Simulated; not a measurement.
# K2F6NiNa, PBE: a self-consistent calculation at fixed positions

Program: an electronic-structure code (development build), plane waves with its own PAW datasets. The cell is a known structure type with other elements put in, then strained and with its atoms displaced. It was generated, and needn't be a real material.

## Input

Lengths are in Å, energies in eV and positions fractional. Keys for the starting density, mixing and convergence are left out.

```yaml
crystal:
  lattice:
    - [-0.007274, 4.187023, 4.210369]
    - [4.219464, -0.03342, 4.236516]
    - [4.179235, 4.172941, 0.006809]
  atoms:
    - { symbol: K, position: [0.237625, 0.201972, 0.260574] }
    - { symbol: K, position: [0.72256, 0.753531, 0.744694] }
    - { symbol: F, position: [0.782061, 0.247062, 0.176897] }
    - { symbol: F, position: [0.188488, 0.841203, 0.219041] }
    - { symbol: F, position: [0.254455, 0.79297, 0.738568] }
    - { symbol: F, position: [0.727625, 0.221439, 0.779112] }
    - { symbol: F, position: [0.189223, 0.218968, 0.82402] }
    - { symbol: F, position: [0.707218, 0.781225, 0.279597] }
    - { symbol: Ni, position: [0.961287, 0.035982, 0.034837] }
    - { symbol: Na, position: [0.50758, 0.531582, 0.442788] }
kpoints:
  mp_grid: { grid: [4, 4, 4], shift: [0.5, 0.5, 0.0] }
magnetization:
  spin_polarized: false
scf:
  occupations: { method: methfessel_paxton, width: 0.0317 }
  lower_state_search: "off"
hamiltonian:
  pseudopotentials: { kind: paw }
  xc: pbe
basis:
  ecutwfc: 420
```

## Result

- Free energy: -15255.3630 eV per cell, -1525.5363 eV per atom (its zero depends on the PAW datasets)
- Energy extrapolated to zero smearing: -15255.3628 eV per cell
- Valence electrons: 87
- k-points at the start of the run: 32
- Spin: not polarised

Electrons near each atom are the smooth valence density's integral over a sphere (radii in Å: K 1.40, F 0.96, Ni 1.38, Na 1.40). The spheres may overlap, only waves up to 11 Å⁻¹ are summed, and the values aren't ionic charges.

| Atom | Electrons |
|---|---|
| K 1 | 7.86 |
| K 2 | 7.82 |
| F 3 | 7.00 |
| F 4 | 6.78 |
| F 5 | 6.65 |
| F 6 | 6.66 |
| F 7 | 6.75 |
| F 8 | 6.70 |
| Ni 9 | 20.09 |
| Na 10 | 8.58 |

Long-wave Fourier components of the smooth valence density, as the integral over the cell of the density times exp(-iG·r), in electrons:

| h k l | d, Å | Re | Im |
|---|---|---|---|
| 0 1 0 | 4.896 | 19.0 | -2.70 |
| 1 0 0 | 4.856 | 10.1 | 4.52 |
| 1 1 1 | 4.844 | 10.6 | -3.88 |
| 0 0 1 | 4.834 | 13.9 | -5.82 |
| 1 1 0 | 4.220 | 22.7 | -11.0 |
| 0 1 1 | 4.203 | 20.6 | -14.9 |
| 1 0 1 | 4.197 | 22.7 | -0.07 |
| 1 2 1 | 2.990 | 17.1 | -2.56 |
| 1 -1 0 | 2.986 | 19.3 | 5.97 |
| 0 1 -1 | 2.982 | 19.8 | -7.72 |
| 2 1 1 | 2.969 | 19.3 | -3.43 |
| 1 0 -1 | 2.966 | 20.1 | 4.88 |
| 1 1 2 | 2.953 | 17.7 | -7.28 |
| 1 2 0 | 2.554 | 7.83 | -3.65 |

This state isn't known to be the ground state. Spin polarisation was switched off, and a magnetic state may lie much lower.
